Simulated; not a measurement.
# La2Se2N2Ag2, r2SCAN: a self-consistent calculation at fixed positions

Program: an electronic-structure code (development build), plane waves with its own PAW datasets. The cell is a known structure type with other elements put in, then strained and with its atoms displaced. It was generated, and needn't be a real material.

## Input

Lengths are in Å, energies in eV and positions fractional. Keys for the starting density, mixing and convergence are left out.

```yaml
crystal:
  lattice:
    - [4.099216, 0.065653, 0.05638]
    - [0.065653, 4.126508, 0.010288]
    - [0.12564, 0.022927, 9.102314]
  atoms:
    - { symbol: La, position: [0.265525, 0.229584, 0.137795] }
    - { symbol: La, position: [0.758153, 0.802171, 0.869946] }
    - { symbol: Se, position: [0.235163, 0.247417, 0.676878] }
    - { symbol: Se, position: [0.726798, 0.738903, 0.322909] }
    - { symbol: "N", position: [0.813129, 0.22585, 0.99714] }
    - { symbol: "N", position: [0.268633, 0.741334, 0.011405] }
    - { symbol: Ag, position: [0.759718, 0.249781, 0.49103] }
    - { symbol: Ag, position: [0.256659, 0.756289, 0.492695] }
kpoints:
  mp_grid: { grid: [5, 5, 2], shift: [0.0, 0.5, 0.5] }
magnetization:
  spin_polarized: false
scf:
  occupations: { method: fermi_dirac }
  lower_state_search: "off"
hamiltonian:
  pseudopotentials: { kind: paw }
  xc: r2scan
total_charge: -1
basis:
  ecutwfc: 500
```

## Result

- Free energy: -39457.2861 eV per cell, -4932.1608 eV per atom (its zero depends on the PAW datasets)
- Energy extrapolated to zero smearing: -39457.2236 eV per cell
- Valence electrons: 103
- k-points at the start of the run: 25
- Spin: not polarised

Electrons near each atom are the smooth valence density's integral over a sphere (radii in Å: La 1.40, Se 1.40, N 1.02, Ag 1.40). The spheres may overlap, only waves up to 11 Å⁻¹ are summed, and the values aren't ionic charges.

| Atom | Electrons |
|---|---|
| La 1 | 8.46 |
| La 2 | 8.51 |
| Se 3 | 15.25 |
| Se 4 | 15.36 |
| N 5 | 4.92 |
| N 6 | 4.84 |
| Ag 7 | 18.31 |
| Ag 8 | 18.33 |

Long-wave Fourier components of the smooth valence density, as its integral over the cell times exp(-iG·r), in electrons:

| h k l | d, Å | Re | Im |
|---|---|---|---|
| 0 0 1 | 9.100 | -26.9 | -2.42 |
| 0 0 2 | 4.550 | 22.3 | 2.77 |
| 0 1 0 | 4.125 | 3.14 | -0.28 |
| 1 0 0 | 4.096 | 0.49 | -0.39 |
| 1 0 1 | 3.774 | 14.5 | 3.37 |
| 0 1 1 | 3.763 | 16.2 | 1.83 |
| 0 1 -1 | 3.751 | -12.6 | -1.61 |
| 1 0 -1 | 3.698 | -12.6 | -3.29 |
| 1 0 2 | 3.087 | -25.3 | -1.13 |
| 0 1 2 | 3.063 | -23.7 | 0.57 |
| 0 1 -2 | 3.049 | 25.7 | 0.26 |
| 0 0 3 | 3.033 | -3.36 | -3.95 |
| 1 0 -2 | 3.004 | 27.8 | 1.46 |
| 1 1 0 | 2.954 | 2.93 | -5.00 |

This state isn't known to be the ground state.
